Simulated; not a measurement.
# NiBe2B2, PBE: a self-consistent calculation at fixed positions

Program: an electronic-structure code (development build), plane waves with its own PAW datasets. The cell is a known structure type with other elements put in, then strained and with its atoms displaced. It was generated, and needn't be a real material.

## Input

Lengths are in Å, energies in eV and positions fractional. Keys for the starting density, mixing and convergence are left out.

```yaml
crystal:
  lattice:
    - [-0.023626, 0.024086, 2.785871]
    - [3.328176, -2.134646, 1.34944]
    - [3.148489, 1.818728, -1.401968]
  atoms:
    - { symbol: Ni, position: [0.00407, 0.981441, 0.010443] }
    - { symbol: Be, position: [0.507239, 0.714867, 0.690392] }
    - { symbol: Be, position: [0.484275, 0.287255, 0.311085] }
    - { symbol: B, position: [0.800924, 0.709115, 0.311159] }
    - { symbol: B, position: [0.200578, 0.294891, 0.693185] }
kpoints:
  mp_grid: { grid: [8, 5, 6], shift: [0.0, 0.0, 0.5] }
magnetization:
  spin_polarized: false
scf:
  occupations: { method: fermi_dirac }
  lower_state_search: "off"
hamiltonian:
  pseudopotentials: { kind: paw }
  xc: pbe
basis:
  ecutwfc: 420
```

## Result

- Free energy: -6335.7725 eV per cell, -1267.1545 eV per atom (its zero depends on the PAW datasets)
- Energy extrapolated to zero smearing: -6335.7564 eV per cell
- Valence electrons: 28
- k-points at the start of the run: 120
- Spin: not polarised

Electrons near each atom are the smooth valence density's integral over a sphere (radii in Å: Ni 1.38, Be 1.31, B 1.15). The spheres may overlap, only waves up to 11 Å⁻¹ are summed, and the values aren't ionic charges.

| Atom | Electrons |
|---|---|
| Ni 1 | 19.33 |
| Be 2 | 2.61 |
| Be 3 | 2.56 |
| B 4 | 3.88 |
| B 5 | 3.64 |

Long-wave Fourier components of the smooth valence density, as its integral over the cell times exp(-iG·r), in electrons:

| h k l | d, Å | Re | Im |
|---|---|---|---|
| 0 1 0 | 3.537 | 13.2 | 1.73 |
| 0 0 1 | 3.236 | 12.3 | -0.92 |
| 0 1 1 | 3.226 | 16.1 | 0.65 |
| 1 0 -1 | 2.571 | 10.7 | 0.51 |
| 1 1 0 | 2.543 | 10.3 | 1.18 |
| 1 0 0 | 2.296 | 11.8 | -0.31 |
| 1 1 -1 | 2.262 | 11.6 | 1.79 |
| 0 1 -1 | 1.981 | 9.51 | 1.89 |
| 0 2 1 | 1.974 | 10.1 | 1.74 |
| 1 -1 -1 | 1.936 | 10.4 | -0.75 |
| 1 2 0 | 1.892 | 9.98 | 2.03 |
| 0 1 2 | 1.816 | 9.11 | -0.15 |
| 1 0 -2 | 1.814 | 9.73 | 1.00 |
| 1 1 1 | 1.812 | 9.79 | 0.24 |

This state isn't known to be the ground state.
